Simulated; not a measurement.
# Br4Cu4Se4Ta4, PBE: a self-consistent calculation at fixed positions

Program: an electronic-structure code (development build), plane waves with its own PAW datasets. The cell is a known structure type with other elements put in, then strained and with its atoms displaced. It was generated, and needn't be a real material.

## Input

Lengths are in Å, energies in eV and positions fractional. Keys for the starting density, mixing and convergence are left out.

```yaml
crystal:
  lattice:
    - [9.927539, -0.060811, -0.064049]
    - [-0.025705, 4.194026, -0.037015]
    - [-0.058116, -0.079455, 8.992272]
  atoms:
    - { symbol: Br, position: [0.251812, 0.015816, 0.461696] }
    - { symbol: Br, position: [0.753624, 0.991223, 0.567621] }
    - { symbol: Cu, position: [0.102649, 0.039912, 0.211917] }
    - { symbol: Cu, position: [0.427888, 0.95725, 0.249901] }
    - { symbol: Cu, position: [0.599867, 0.007724, 0.753701] }
    - { symbol: Cu, position: [0.8992, 0.011038, 0.794869] }
    - { symbol: Br, position: [0.240856, 0.959926, 0.050804] }
    - { symbol: Br, position: [0.728378, 0.983924, 0.004414] }
    - { symbol: Se, position: [0.99427, 0.492134, 0.777565] }
    - { symbol: Se, position: [0.493804, 0.513763, 0.754948] }
    - { symbol: Se, position: [0.507273, 0.499109, 0.229125] }
    - { symbol: Se, position: [0.007875, 0.500939, 0.245598] }
    - { symbol: Ta, position: [0.256682, 0.461602, 0.776997] }
    - { symbol: Ta, position: [0.750412, 0.53387, 0.210613] }
    - { symbol: Ta, position: [0.971892, 0.532425, 0.495555] }
    - { symbol: Ta, position: [0.489186, 0.503608, 0.498623] }
kpoints:
  mp_grid: { grid: [2, 4, 2], shift: [0.5, 0.5, 0.0] }
magnetization:
  spin_polarized: false
scf:
  occupations: { method: methfessel_paxton, width: 0.21 }
  lower_state_search: "off"
hamiltonian:
  pseudopotentials: { kind: paw }
  xc: pbe
basis:
  ecutwfc: 420
```

## Result

- Free energy: -99229.5031 eV per cell, -6201.8439 eV per atom (its zero depends on the PAW datasets)
- Energy extrapolated to zero smearing: -99229.5047 eV per cell
- Valence electrons: 220
- k-points at the start of the run: 8
- Spin: not polarised

Electrons near each atom are the smooth valence density's integral over a sphere (radii in Å: Br 1.40, Cu 1.40, Se 1.40, Ta 1.40). The spheres may overlap, only waves up to 11 Å⁻¹ are summed, and the values aren't ionic charges.

| Atom | Electrons |
|---|---|
| Br 1 | 6.02 |
| Br 2 | 6.18 |
| Cu 3 | 19.12 |
| Cu 4 | 18.83 |
| Cu 5 | 18.75 |
| Cu 6 | 18.67 |
| Br 7 | 6.40 |
| Br 8 | 6.15 |
| Se 9 | 15.35 |
| Se 10 | 15.59 |
| Se 11 | 15.66 |
| Se 12 | 15.59 |
| Ta 13 | 10.93 |
| Ta 14 | 11.02 |
| Ta 15 | 11.06 |
| Ta 16 | 11.13 |

Long-wave Fourier components of the smooth valence density, as its integral over the cell times exp(-iG·r), in electrons:

| h k l | d, Å | Re | Im |
|---|---|---|---|
| 1 0 0 | 9.926 | -2.96 | 3.72 |
| 0 0 1 | 8.991 | -3.05 | -1.62 |
| 1 0 -1 | 6.707 | 29.8 | 0.48 |
| 1 0 1 | 6.621 | -15.5 | 1.55 |
| 2 0 0 | 4.963 | 59.7 | 0.61 |
| 0 0 2 | 4.495 | -96.6 | -1.84 |
| 2 0 -1 | 4.369 | -6.76 | -1.60 |
| 2 0 1 | 4.321 | -21.0 | -10.4 |
| 0 1 0 | 4.193 | -4.61 | 1.96 |
| 1 0 -2 | 4.115 | 5.73 | -7.17 |
| 1 0 2 | 4.075 | 4.77 | 6.15 |
| 1 -1 0 | 3.880 | 2.10 | 9.20 |
| 1 1 0 | 3.846 | -4.57 | -5.37 |
| 0 1 -1 | 3.826 | 11.6 | -2.20 |

This state isn't known to be the ground state.
